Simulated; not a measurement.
# Pb16K8F, a composed functional: a self-consistent calculation at fixed positions

Program: an electronic-structure code (development build), plane waves with its own PAW datasets. The cell is a crystal's, with a point defect. It was generated, and needn't be a real material.

## Input

Lengths are in Å, energies in eV and positions fractional. Keys for the starting density, mixing and convergence are left out.

```yaml
crystal:
  lattice:
    - [9.807731, -0.194309, -0.055079]
    - [-5.072142, 8.72908, 0.045929]
    - [-0.055767, 0.0215, 10.19377]
  atoms:
    - { symbol: Pb, position: [0.171889, 0.347443, 0.742154] }
    - { symbol: Pb, position: [0.148944, 0.830556, 0.754959] }
    - { symbol: Pb, position: [0.667766, 0.332986, 0.743905] }
    - { symbol: Pb, position: [0.674712, 0.830285, 0.743597] }
    - { symbol: Pb, position: [0.333449, 0.170295, 0.247798] }
    - { symbol: Pb, position: [0.337447, 0.669204, 0.244936] }
    - { symbol: Pb, position: [0.830591, 0.170551, 0.242341] }
    - { symbol: Pb, position: [0.829386, 0.654186, 0.250511] }
    - { symbol: Pb, position: [0.157861, 0.332365, 0.248932] }
    - { symbol: Pb, position: [0.170598, 0.841092, 0.256857] }
    - { symbol: Pb, position: [0.66153, 0.33279, 0.248048] }
    - { symbol: Pb, position: [0.659382, 0.827827, 0.252697] }
    - { symbol: Pb, position: [0.333572, 0.169243, 0.750926] }
    - { symbol: Pb, position: [0.335847, 0.668678, 0.752434] }
    - { symbol: Pb, position: [0.840454, 0.164901, 0.753939] }
    - { symbol: Pb, position: [0.837703, 0.672552, 0.739786] }
    - { symbol: K, position: [0.999849, 0.003622, 0.996053] }
    - { symbol: K, position: [0.001092, 0.49813, 0.003867] }
    - { symbol: K, position: [0.492919, 0.999459, 0.998643] }
    - { symbol: K, position: [0.499744, 0.499988, 0.000963] }
    - { symbol: K, position: [0.99835, 0.003253, 0.500322] }
    - { symbol: K, position: [0.998255, 0.494068, 0.49755] }
    - { symbol: K, position: [0.494426, 0.996529, 0.490403] }
    - { symbol: K, position: [0.502385, 0.497221, 0.491679] }
    - { symbol: F, position: [0.827788, 0.196326, 0.969258] }
kpoints:
  mp_grid: { grid: [2, 2, 2], shift: [0.0, 0.5, 0.5] }
magnetization:
  spin_polarized: false
scf:
  occupations: { method: fermi_dirac, width: 0.0149 }
  lower_state_search: "off"
hamiltonian:
  pseudopotentials: { kind: paw }
  xc: { exchange: rpbe, correlation: lyp }
basis:
  ecutwfc: 420
```

## Result

- Free energy: -203653.9561 eV per cell, -8146.1582 eV per atom (its zero depends on the PAW datasets)
- Energy extrapolated to zero smearing: -203653.9474 eV per cell
- Valence electrons: 303
- k-points at the start of the run: 4
- Spin: not polarised

Electrons near each atom are the smooth valence density's integral over a sphere (radii in Å: Pb 1.40, K 1.40, F 0.96). The spheres may overlap, only waves up to 11 Å⁻¹ are summed, and the values aren't ionic charges.

| Atom | Electrons |
|---|---|
| Pb 1 | 12.21 |
| Pb 2 | 12.21 |
| Pb 3 | 12.16 |
| Pb 4 | 12.20 |
| Pb 5 | 12.19 |
| Pb 6 | 12.20 |
| Pb 7 | 12.15 |
| Pb 8 | 12.17 |
| Pb 9 | 12.19 |
| Pb 10 | 12.16 |
| Pb 11 | 12.23 |
| Pb 12 | 12.18 |
| Pb 13 | 12.15 |
| Pb 14 | 12.16 |
| Pb 15 | 12.15 |
| Pb 16 | 12.25 |
| K 17 | 7.84 |
| K 18 | 7.85 |
| K 19 | 7.84 |
| K 20 | 7.84 |
| K 21 | 7.84 |
| K 22 | 7.84 |
| K 23 | 7.84 |
| K 24 | 7.84 |
| F 25 | 6.69 |

Long-wave Fourier components of the smooth valence density, as its integral over the cell times exp(-iG·r), in electrons:

| h k l | d, Å | Re | Im |
|---|---|---|---|
| 0 0 1 | 10.193 | 5.93 | 0.23 |
| 1 -1 0 | 8.670 | -3.35 | 4.63 |
| 0 1 0 | 8.627 | 0.41 | -6.87 |
| 1 0 0 | 8.382 | 3.97 | 6.26 |
| 1 -1 -1 | 6.643 | -4.70 | 3.60 |
| 0 1 1 | 6.598 | 2.17 | -6.19 |
| 0 1 -1 | 6.572 | 3.59 | -8.39 |
| 1 -1 1 | 6.566 | -7.03 | 8.15 |
| 1 0 -1 | 6.498 | 4.38 | 0.03 |
| 1 0 1 | 6.451 | 1.41 | 9.01 |
| 0 0 2 | 5.097 | -113 | 0.64 |
| 1 -2 0 | 5.048 | -5.57 | -5.25 |
| 2 -1 0 | 4.901 | -5.77 | -0.32 |
| 1 1 0 | 4.878 | 6.33 | -2.37 |

This state isn't known to be the ground state.
